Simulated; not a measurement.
# YPd2Si2, PBEsol: a self-consistent calculation at fixed positions

Program: an electronic-structure code (development build), plane waves with its own PAW datasets. The cell matches entry 1539347 of the Crystallography Open Database, at 0.995 times its volume per atom.

## Input

Lengths are in Å, energies in eV and positions fractional. Keys for the starting density, mixing and convergence are left out.

```yaml
crystal:
  lattice:
    - [0.0, 4.118562, 0.0]
    - [4.118562, 0.0, 0.0]
    - [2.059281, 2.059281, -4.91332]
  atoms:
    - { symbol: "Y", position: [0.0, 0.0, 0.0] }
    - { symbol: Pd, position: [0.75, 0.25, 0.5] }
    - { symbol: Pd, position: [0.25, 0.75, 0.5] }
    - { symbol: Si, position: [0.375, 0.375, 0.25] }
    - { symbol: Si, position: [0.625, 0.625, 0.75] }
kpoints:
  mp_grid: { grid: [5, 5, 4], shift: [0.5, 0.5, 0.5] }
magnetization:
  spin_polarized: false
scf:
  occupations: { method: gaussian, width: 0.2967 }
  lower_state_search: "off"
hamiltonian:
  pseudopotentials: { kind: paw }
  xc: pbesol
basis:
  ecutwfc: 420
```

## Result

- Free energy: -18856.4269 eV per cell, -3771.2854 eV per atom (its zero depends on the PAW datasets)
- Energy extrapolated to zero smearing: -18856.3683 eV per cell
- Valence electrons: 55
- k-points at the start of the run: 30
- Spin: not polarised

Electrons near each atom are the smooth valence density's integral over a sphere (radii in Å: Y 1.40, Pd 1.40, Si 1.40). The spheres may overlap, only waves up to 11 Å⁻¹ are summed, and the values aren't ionic charges.

| Atom | Electrons |
|---|---|
| Y 1 | 8.84 |
| Pd 2 | 17.68 |
| Pd 3 | 17.68 |
| Si 4 | 3.79 |
| Si 5 | 3.79 |

Long-wave Fourier components of the smooth valence density, as its integral over the cell times exp(-iG·r), in electrons:

| h k l | d, Å | Re | Im |
|---|---|---|---|
| 0 0 1 | 4.913 | -22.3 | 0.00 |
| 0 1 0 | 3.798 | 4.05 | 0.00 |
| 0 1 1 | 3.798 | 4.05 | 0.00 |
| 1 0 0 | 3.798 | 4.05 | 0.00 |
| 1 0 1 | 3.798 | 4.05 | 0.00 |
| 1 1 1 | 2.912 | -15.8 | 0.00 |
| 1 -1 0 | 2.912 | -15.8 | 0.00 |
| 0 1 2 | 2.564 | 5.09 | 0.00 |
| 0 1 -1 | 2.564 | 5.10 | 0.00 |
| 1 0 2 | 2.564 | 5.09 | 0.00 |
| 1 0 -1 | 2.564 | 5.10 | 0.00 |
| 1 1 0 | 2.505 | 23.8 | 0.00 |
| 1 1 2 | 2.505 | 23.8 | 0.00 |
| 1 -1 1 | 2.505 | 23.8 | 0.00 |

This state isn't known to be the ground state.
